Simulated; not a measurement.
# Nd2O2Cl2, a composed functional: a self-consistent calculation at fixed positions

Program: an electronic-structure code (development build), plane waves with its own PAW datasets. The cell is a known structure type with other elements put in, at an estimated volume. It was generated, and needn't be a real material.

## Input

Lengths are in Å, energies in eV and positions fractional. Keys for the starting density, mixing and convergence are left out.

```yaml
crystal:
  lattice:
    - [3.910615, 0.0, 0.0]
    - [0.0, 3.910615, 0.0]
    - [0.0, 0.0, 7.417221]
  atoms:
    - { symbol: Nd, position: [0.0, 0.5, 0.16], spin: 3.0 }
    - { symbol: Nd, position: [0.5, 0.0, 0.84], spin: 3.0 }
    - { symbol: O, position: [0.0, 0.0, 0.0] }
    - { symbol: O, position: [0.5, 0.5, 0.0] }
    - { symbol: Cl, position: [0.0, 0.5, 0.64] }
    - { symbol: Cl, position: [0.5, 0.0, 0.36] }
kpoints:
  mp_grid: { grid: [3, 3, 1], shift: [0, 0, 0] }
magnetization:
  spin_polarized: true
scf:
  occupations: { method: fermi_dirac, width: 0.0315 }
hamiltonian:
  pseudopotentials: { kind: paw }
  xc:
    exchange: pbe
    correlation: pbe
    exx: { coeff: 0.104, omega: 0.321 }
basis:
  ecutwfc: 420
```

## Result

The hybrid ran on the mesh above. Its free energy and density were then corrected to a 5×5×3 mesh, by adding the change that a PBE run showed between the two meshes.

- Free energy: -17971.7588 eV per cell, -2995.2931 eV per atom (its zero depends on the PAW datasets)
- Valence electrons: 54
- Spin: collinear
- Total spin moment of the cell: about 6.0 μB

Electrons near each atom are the smooth valence density's integral over a sphere (radii in Å: Nd 1.40, O 0.95, Cl 1.28). The spheres may overlap, only waves up to 11 Å⁻¹ are summed, and the values aren't ionic charges. The spin moments are the program's own, from other spheres that don't overlap.

| Atom | Electrons | Spin moment, μB |
|---|---|---|
| Nd 1 | 11.57 | 2.87 |
| Nd 2 | 11.57 | 2.87 |
| O 3 | 5.78 | -0.03 |
| O 4 | 5.78 | -0.03 |
| Cl 5 | 6.23 | -0.01 |
| Cl 6 | 6.23 | -0.01 |

Long-wave Fourier components of the smooth valence density, as its integral over the cell times exp(-iG·r), in electrons:

| h k l | d, Å | Re | Im |
|---|---|---|---|
| 0 0 1 | 7.417 | 16.4 | 0.00 |
| 0 0 2 | 3.709 | 1.60 | 0.00 |
| 0 1 1 | 3.459 | 0.00 | 6.37 |
| 0 1 -1 | 3.459 | 0.00 | -6.37 |
| 1 0 1 | 3.459 | 0.00 | -6.37 |
| 1 0 -1 | 3.459 | 0.00 | 6.37 |
| 1 1 0 | 2.765 | -9.33 | 0.00 |
| 1 -1 0 | 2.765 | -9.33 | 0.00 |
| 0 1 2 | 2.691 | -0.01 | 16.1 |
| 0 1 -2 | 2.691 | 0.01 | -16.1 |
| 1 0 2 | 2.691 | 0.00 | -16.1 |
| 1 0 -2 | 2.691 | 0.00 | 16.1 |
| 1 1 1 | 2.591 | 5.97 | -0.01 |
| 1 1 -1 | 2.591 | 5.97 | -0.01 |

This state isn't known to be the ground state. An open f shell has many self-consistent states, and a run often ends in a higher one.
